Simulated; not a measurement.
# Ge2, PBE: a self-consistent calculation at fixed positions

Program: an electronic-structure code (development build), plane waves with its own PAW datasets. The system is an isolated atom, molecule or cluster in a periodic box.

## Input

Lengths are in Å, energies in eV and positions fractional. Keys for the starting density, mixing and convergence are left out.

```yaml
crystal:
  lattice:
    - [8.182022, 0.0, 0.0]
    - [0.0, 11.709898, 0.0]
    - [0.0, 0.0, 5.717329]
  atoms:
    - { symbol: Ge, position: [0.434408, 0.746272, 0.976936] }
    - { symbol: Ge, position: [0.548714, 0.994171, 0.9335] }
kpoints:
  mp_grid: { grid: [1, 1, 1], shift: [0.0, 0.0, 0.0] }
magnetization:
  spin_polarized: false
scf:
  occupations: { method: fermi_dirac }
  lower_state_search: "off"
hamiltonian:
  pseudopotentials: { kind: paw }
  xc: pbe
basis:
  ecutwfc: 420
```

## Result

- Free energy: -8584.3158 eV per cell, -4292.1579 eV per atom (its zero depends on the PAW datasets)
- Energy extrapolated to zero smearing: -8584.1911 eV per cell
- Valence electrons: 28
- k-points at the start of the run: 1
- Spin: not polarised

Electrons near each atom are the smooth valence density's integral over a sphere (radii in Å: Ge 1.40). The spheres may overlap, only waves up to 11 Å⁻¹ are summed, and the values aren't ionic charges.

| Atom | Electrons |
|---|---|
| Ge 1 | 12.33 |
| Ge 2 | 12.33 |

Long-wave Fourier components of the smooth valence density, as its integral over the cell times exp(-iG·r), in electrons:

| h k l | d, Å | Re | Im |
|---|---|---|---|
| 0 1 0 | 11.710 | 13.2 | 14.0 |
| 1 0 0 | 8.182 | -24.4 | -1.30 |
| 1 1 0 | 6.707 | -6.88 | -8.13 |
| 1 -1 0 | 6.707 | -16.7 | 16.0 |
| 0 2 0 | 5.855 | -0.03 | 0.43 |
| 0 0 1 | 5.717 | 23.6 | 6.82 |
| 0 1 1 | 5.138 | 8.82 | 17.2 |
| 0 1 -1 | 5.138 | 12.6 | 7.48 |
| 1 2 0 | 4.761 | -0.87 | 7.64 |
| 1 -2 0 | 4.761 | 0.06 | 8.45 |
| 1 0 1 | 4.686 | -21.6 | -7.51 |
| 1 0 -1 | 4.686 | -20.1 | 4.67 |
| 1 1 1 | 4.351 | -5.04 | -11.3 |
| 1 1 -1 | 4.351 | -5.57 | -3.70 |

This state isn't known to be the ground state.
